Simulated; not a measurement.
# Cd2Pd6O8, r2SCAN: a self-consistent calculation at fixed positions

Program: an electronic-structure code (development build), plane waves with its own PAW datasets. The cell is strained, with displaced atoms. It was generated, and needn't be a real material.

## Input

Lengths are in Å, energies in eV and positions fractional. Keys for the starting density, mixing and convergence are left out.

```yaml
crystal:
  lattice:
    - [5.841351, 0.056633, -0.022965]
    - [0.056633, 5.840844, -0.025532]
    - [-0.022965, -0.025532, 5.923853]
  atoms:
    - { symbol: Cd, position: [0.003573, 0.994085, 0.018522] }
    - { symbol: Cd, position: [0.519486, 0.513711, 0.507775] }
    - { symbol: Pd, position: [0.246186, 0.002026, 0.51367] }
    - { symbol: Pd, position: [0.508914, 0.738843, 0.995138] }
    - { symbol: Pd, position: [0.77226, 0.004363, 0.499909] }
    - { symbol: Pd, position: [0.504339, 0.228867, 0.001049] }
    - { symbol: Pd, position: [0.00336, 0.490442, 0.740977] }
    - { symbol: Pd, position: [0.008634, 0.485892, 0.248003] }
    - { symbol: O, position: [0.233308, 0.259666, 0.270243] }
    - { symbol: O, position: [0.238652, 0.753392, 0.740858] }
    - { symbol: O, position: [0.740831, 0.754419, 0.265741] }
    - { symbol: O, position: [0.741105, 0.239238, 0.749539] }
    - { symbol: O, position: [0.735399, 0.735173, 0.759643] }
    - { symbol: O, position: [0.7394, 0.263242, 0.252095] }
    - { symbol: O, position: [0.249299, 0.253948, 0.760228] }
    - { symbol: O, position: [0.259337, 0.753282, 0.256567] }
kpoints:
  mp_grid: { grid: [3, 3, 3], shift: [0.0, 0.0, 0.0] }
magnetization:
  spin_polarized: false
scf:
  occupations: { method: fermi_dirac }
  lower_state_search: "off"
hamiltonian:
  pseudopotentials: { kind: paw }
  xc: r2scan
basis:
  ecutwfc: 500
```

## Result

- Free energy: -62989.2536 eV per cell, -3936.8284 eV per atom (its zero depends on the PAW datasets)
- Energy extrapolated to zero smearing: -62989.2003 eV per cell
- Valence electrons: 196
- k-points at the start of the run: 14
- Spin: not polarised

Electrons near each atom are the smooth valence density's integral over a sphere (radii in Å: Cd 1.40, Pd 1.40, O 0.95). The spheres may overlap, only waves up to 11 Å⁻¹ are summed, and the values aren't ionic charges.

| Atom | Electrons |
|---|---|
| Cd 1 | 18.42 |
| Cd 2 | 18.50 |
| Pd 3 | 17.46 |
| Pd 4 | 17.44 |
| Pd 5 | 17.41 |
| Pd 6 | 17.38 |
| Pd 7 | 17.43 |
| Pd 8 | 17.58 |
| O 9 | 5.69 |
| O 10 | 5.63 |
| O 11 | 5.63 |
| O 12 | 5.64 |
| O 13 | 5.66 |
| O 14 | 5.64 |
| O 15 | 5.66 |
| O 16 | 5.60 |

Long-wave Fourier components of the smooth valence density, as its integral over the cell times exp(-iG·r), in electrons:

| h k l | d, Å | Re | Im |
|---|---|---|---|
| 0 0 1 | 5.924 | -1.97 | 0.56 |
| 1 0 0 | 5.840 | 1.85 | 1.73 |
| 0 1 0 | 5.840 | 0.42 | -0.66 |
| 0 1 -1 | 4.177 | 5.74 | 0.73 |
| 1 0 -1 | 4.175 | -0.27 | 2.37 |
| 1 1 0 | 4.170 | 4.50 | -5.19 |
| 1 0 1 | 4.143 | 0.99 | -3.37 |
| 0 1 1 | 4.141 | 4.09 | -1.54 |
| 1 -1 0 | 4.090 | 5.32 | 2.03 |
| 1 1 -1 | 3.429 | -3.66 | 4.25 |
| 1 1 1 | 3.391 | -1.78 | 2.33 |
| 1 -1 1 | 3.367 | 0.40 | -1.25 |
| 1 -1 -1 | 3.365 | -4.02 | 0.45 |
| 0 0 2 | 2.962 | 14.6 | -4.32 |

This state isn't known to be the ground state.
